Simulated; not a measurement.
# As4Ga2, r2SCAN: a self-consistent calculation at fixed positions

Program: an electronic-structure code (development build), plane waves with its own PAW datasets. The cell is a known structure type with other elements put in, then strained and with its atoms displaced. It was generated, and needn't be a real material.

## Input

Lengths are in Å, energies in eV and positions fractional. Keys for the starting density, mixing and convergence are left out.

```yaml
crystal:
  lattice:
    - [3.868236, -0.110761, -0.011486]
    - [-0.110761, 3.70012, -0.079259]
    - [-0.023576, -0.162687, 7.991365]
  atoms:
    - { symbol: As, position: [0.485781, 0.061175, 0.651006] }
    - { symbol: As, position: [0.001327, 0.479444, 0.349763] }
    - { symbol: Ga, position: [0.452051, 0.951676, 0.259139] }
    - { symbol: Ga, position: [0.023686, 0.516022, 0.738986] }
    - { symbol: As, position: [0.966149, 0.006428, 0.985738] }
    - { symbol: As, position: [0.472749, 0.492955, 0.0058] }
kpoints:
  mp_grid: { grid: [5, 5, 3], shift: [0.0, 0.0, 0.5] }
magnetization:
  spin_polarized: false
scf:
  occupations: { method: gaussian, width: 0.1132 }
  lower_state_search: "off"
hamiltonian:
  pseudopotentials: { kind: paw }
  xc: r2scan
basis:
  ecutwfc: 500
```

## Result

- Free energy: -27036.0626 eV per cell, -4506.0104 eV per atom (its zero depends on the PAW datasets)
- Energy extrapolated to zero smearing: -27036.0543 eV per cell
- Valence electrons: 86
- k-points at the start of the run: 38
- Spin: not polarised

Electrons near each atom are the smooth valence density's integral over a sphere (radii in Å: As 1.40, Ga 1.40). The spheres may overlap, only waves up to 11 Å⁻¹ are summed, and the values aren't ionic charges.

| Atom | Electrons |
|---|---|
| As 1 | 13.89 |
| As 2 | 13.85 |
| Ga 3 | 11.96 |
| Ga 4 | 12.00 |
| As 5 | 14.09 |
| As 6 | 14.12 |

Long-wave Fourier components of the smooth valence density, as its integral over the cell times exp(-iG·r), in electrons:

| h k l | d, Å | Re | Im |
|---|---|---|---|
| 0 0 1 | 7.986 | 9.99 | 0.77 |
| 0 0 2 | 3.993 | -4.73 | 1.03 |
| 1 0 0 | 3.863 | 0.30 | -5.20 |
| 0 1 0 | 3.693 | -1.15 | -2.65 |
| 1 0 -1 | 3.488 | 0.68 | -1.18 |
| 1 0 1 | 3.467 | -1.32 | 3.84 |
| 0 1 -1 | 3.407 | -3.55 | 2.62 |
| 0 1 1 | 3.300 | 4.60 | 1.42 |
| 1 0 -2 | 2.787 | 0.68 | -13.8 |
| 0 1 -2 | 2.770 | 2.68 | 10.0 |
| 1 0 2 | 2.766 | -1.47 | 22.7 |
| 1 -1 0 | 2.751 | -16.4 | 1.02 |
| 0 0 3 | 2.662 | 38.8 | 1.37 |
| 0 1 2 | 2.656 | -1.98 | -14.9 |

This state isn't known to be the ground state.
